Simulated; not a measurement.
# MoO3Ba, PBE +U: a self-consistent calculation at fixed positions

Program: an electronic-structure code (development build), plane waves with its own PAW datasets. The cell is a known structure type with other elements put in, at an estimated volume. It was generated, and needn't be a real material.

## Input

Lengths are in Å, energies in eV and positions fractional. Keys for the starting density, mixing and convergence are left out.

```yaml
crystal:
  lattice:
    - [4.00871081, 0.0, 0.0]
    - [0.0, 4.00871081, 0.0]
    - [0.0, 0.0, 4.00871081]
  atoms:
    - { symbol: Mo, position: [0.0, 0.0, 0.0], spin: 2.0 }
    - { symbol: O, position: [0.5, 0.0, 0.0] }
    - { symbol: O, position: [0.0, 0.5, 0.0] }
    - { symbol: O, position: [0.0, 0.0, 0.5] }
    - { symbol: Ba, position: [0.5, 0.5, 0.5] }
kpoints:
  mp_grid: { grid: [5, 5, 5], shift: [0.0, 0.0, 0.0] }
magnetization:
  spin_polarized: true
scf:
  occupations: { method: fermi_dirac, width: 0.0389 }
hamiltonian:
  pseudopotentials: { kind: paw }
  xc: pbe
  hubbard:
    projectors: all-electron-ortho-atomic
    sites: [{ species: Mo, l: d, u_eff: 2.15 }]
basis:
  ecutwfc: 420
```

## Result

- Free energy: -12609.8288 eV per cell, -2521.9658 eV per atom (its zero depends on the PAW datasets)
- Energy extrapolated to zero smearing: -12609.8249 eV per cell
- Valence electrons: 42
- k-points at the start of the run: 10
- Spin: collinear
- Total spin moment of the cell: about 0.1 μB

Electrons near each atom are the smooth valence density's integral over a sphere (radii in Å: Mo 1.40, O 0.95, Ba 1.40). The spheres may overlap, only waves up to 11 Å⁻¹ are summed, and the values aren't ionic charges. The spin moments are the program's own, from other spheres that don't overlap.

| Atom | Electrons | Spin moment, μB |
|---|---|---|
| Mo 1 | 13.31 | 0.08 |
| O 2 | 5.75 | 0.00 |
| O 3 | 5.75 | 0.00 |
| O 4 | 5.75 | 0.00 |
| Ba 5 | 7.46 | 0.00 |

Eigenvalues of the Hubbard occupation matrices (spin up; spin down):

- Mo 1 4d: 0.33 0.33 0.56 0.56 0.56; 0.33 0.33 0.52 0.52 0.52

Long-wave Fourier components of the smooth valence density, as its integral over the cell times exp(-iG·r), in electrons:

| h k l | d, Å | Re | Im |
|---|---|---|---|
| 0 0 1 | 4.009 | 9.51 | 0.00 |
| 0 1 0 | 4.009 | 9.51 | 0.00 |
| 1 0 0 | 4.009 | 9.51 | 0.00 |
| 0 1 1 | 2.835 | 5.91 | 0.00 |
| 0 1 -1 | 2.835 | 5.91 | 0.00 |
| 1 0 1 | 2.835 | 5.91 | 0.00 |
| 1 0 -1 | 2.835 | 5.91 | 0.00 |
| 1 1 0 | 2.835 | 5.91 | 0.00 |
| 1 -1 0 | 2.835 | 5.91 | 0.00 |
| 1 1 1 | 2.314 | -7.12 | 0.00 |
| 1 1 -1 | 2.314 | -7.12 | 0.00 |
| 1 -1 1 | 2.314 | -7.12 | 0.00 |
| 1 -1 -1 | 2.314 | -7.12 | 0.00 |
| 0 0 2 | 2.004 | 14.4 | 0.00 |

This state isn't known to be the ground state.
